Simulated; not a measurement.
# Pd5I2AlLi8Br8, r2SCAN: a self-consistent calculation at fixed positions

Program: an electronic-structure code (development build), plane waves with its own PAW datasets. The cell is a stack of two films. It was generated, and needn't be a real material.

## Input

Lengths are in Å, energies in eV and positions fractional. Keys for the starting density, mixing and convergence are left out.

```yaml
crystal:
  lattice:
    - [10.34579, 0.048818, 0.003213]
    - [0.392354, -4.094142, 0.05881]
    - [0.004543, -0.204492, 14.503372]
  atoms:
    - { symbol: Pd, position: [0.20404, 0.89103, 0.087182] }
    - { symbol: I, position: [0.859666, 0.115507, 0.117092] }
    - { symbol: I, position: [0.573355, 0.747066, 0.030575] }
    - { symbol: Pd, position: [0.075906, 0.958408, 0.244211] }
    - { symbol: Pd, position: [0.056821, 0.476869, 0.101662] }
    - { symbol: Pd, position: [0.435546, 0.796729, 0.186209] }
    - { symbol: Pd, position: [0.375769, 0.318794, 0.07326] }
    - { symbol: Al, position: [0.255002, 0.391388, 0.21902] }
    - { symbol: Li, position: [0.152216, 0.314889, 0.575985] }
    - { symbol: Li, position: [0.797083, 0.742862, 0.700764] }
    - { symbol: Li, position: [0.627338, 0.315307, 0.933445] }
    - { symbol: Li, position: [0.942773, 0.744768, 0.330894] }
    - { symbol: Li, position: [0.118227, 0.333313, 0.824271] }
    - { symbol: Li, position: [0.642764, 0.281322, 0.457116] }
    - { symbol: Li, position: [0.31508, 0.825546, 0.336435] }
    - { symbol: Li, position: [0.471807, 0.785923, 0.681403] }
    - { symbol: Br, position: [0.66275, 0.780837, 0.838286] }
    - { symbol: Br, position: [0.452215, 0.295004, 0.340492] }
    - { symbol: Br, position: [0.139943, 0.817031, 0.469784] }
    - { symbol: Br, position: [0.327678, 0.272264, 0.695436] }
    - { symbol: Br, position: [0.615423, 0.734325, 0.551887] }
    - { symbol: Br, position: [0.136958, 0.780472, 0.919297] }
    - { symbol: Br, position: [0.922373, 0.247412, 0.701583] }
    - { symbol: Br, position: [0.848864, 0.342408, 0.34353] }
kpoints:
  mp_grid: { grid: [2, 5, 2], shift: [0.5, 0.0, 0.0] }
magnetization:
  spin_polarized: false
scf:
  occupations: { method: cold, width: 0.0174 }
  lower_state_search: "off"
hamiltonian:
  pseudopotentials: { kind: paw }
  xc: r2scan
basis:
  ecutwfc: 500
```

## Result

- Free energy: -74531.3339 eV per cell, -3105.4722 eV per atom (its zero depends on the PAW datasets)
- Energy extrapolated to zero smearing: -74531.3335 eV per cell
- Valence electrons: 207
- k-points at the start of the run: 10
- Spin: not polarised

Electrons near each atom are the smooth valence density's integral over a sphere (radii in Å: Pd 1.40, I 1.40, Al 1.40, Li 1.40, Br 1.40). The spheres may overlap, only waves up to 11 Å⁻¹ are summed, and the values aren't ionic charges.

| Atom | Electrons |
|---|---|
| Pd 1 | 17.42 |
| I 2 | 15.08 |
| I 3 | 15.21 |
| Pd 4 | 17.27 |
| Pd 5 | 17.31 |
| Pd 6 | 17.31 |
| Pd 7 | 17.30 |
| Al 8 | 2.08 |
| Li 9 | 2.56 |
| Li 10 | 2.82 |
| Li 11 | 2.98 |
| Li 12 | 3.66 |
| Li 13 | 2.60 |
| Li 14 | 2.67 |
| Li 15 | 2.91 |
| Li 16 | 2.69 |
| Br 17 | 6.21 |
| Br 18 | 6.14 |
| Br 19 | 6.12 |
| Br 20 | 6.15 |
| Br 21 | 6.17 |
| Br 22 | 6.15 |
| Br 23 | 6.15 |
| Br 24 | 6.22 |

Long-wave Fourier components of the smooth valence density, as its integral over the cell times exp(-iG·r), in electrons:

| h k l | d, Å | Re | Im |
|---|---|---|---|
| 0 0 1 | 14.499 | 60.0 | -62.3 |
| 1 0 0 | 10.303 | 4.12 | -31.2 |
| 1 0 -1 | 8.407 | 20.9 | -6.41 |
| 1 0 1 | 8.391 | -27.8 | -27.7 |
| 0 0 2 | 7.250 | 1.89 | -61.7 |
| 1 0 -2 | 5.935 | 5.67 | 3.76 |
| 1 0 2 | 5.923 | -37.4 | 0.06 |
| 2 0 0 | 5.152 | 20.6 | -8.95 |
| 2 0 -1 | 4.857 | -3.89 | 17.3 |
| 2 0 1 | 4.851 | 17.4 | -24.6 |
| 0 0 3 | 4.833 | -5.37 | -40.5 |
| 1 0 -3 | 4.379 | -3.27 | 6.71 |
| 1 0 3 | 4.372 | -17.3 | 4.19 |
| 2 0 -2 | 4.203 | -27.8 | -16.1 |

This state isn't known to be the ground state.
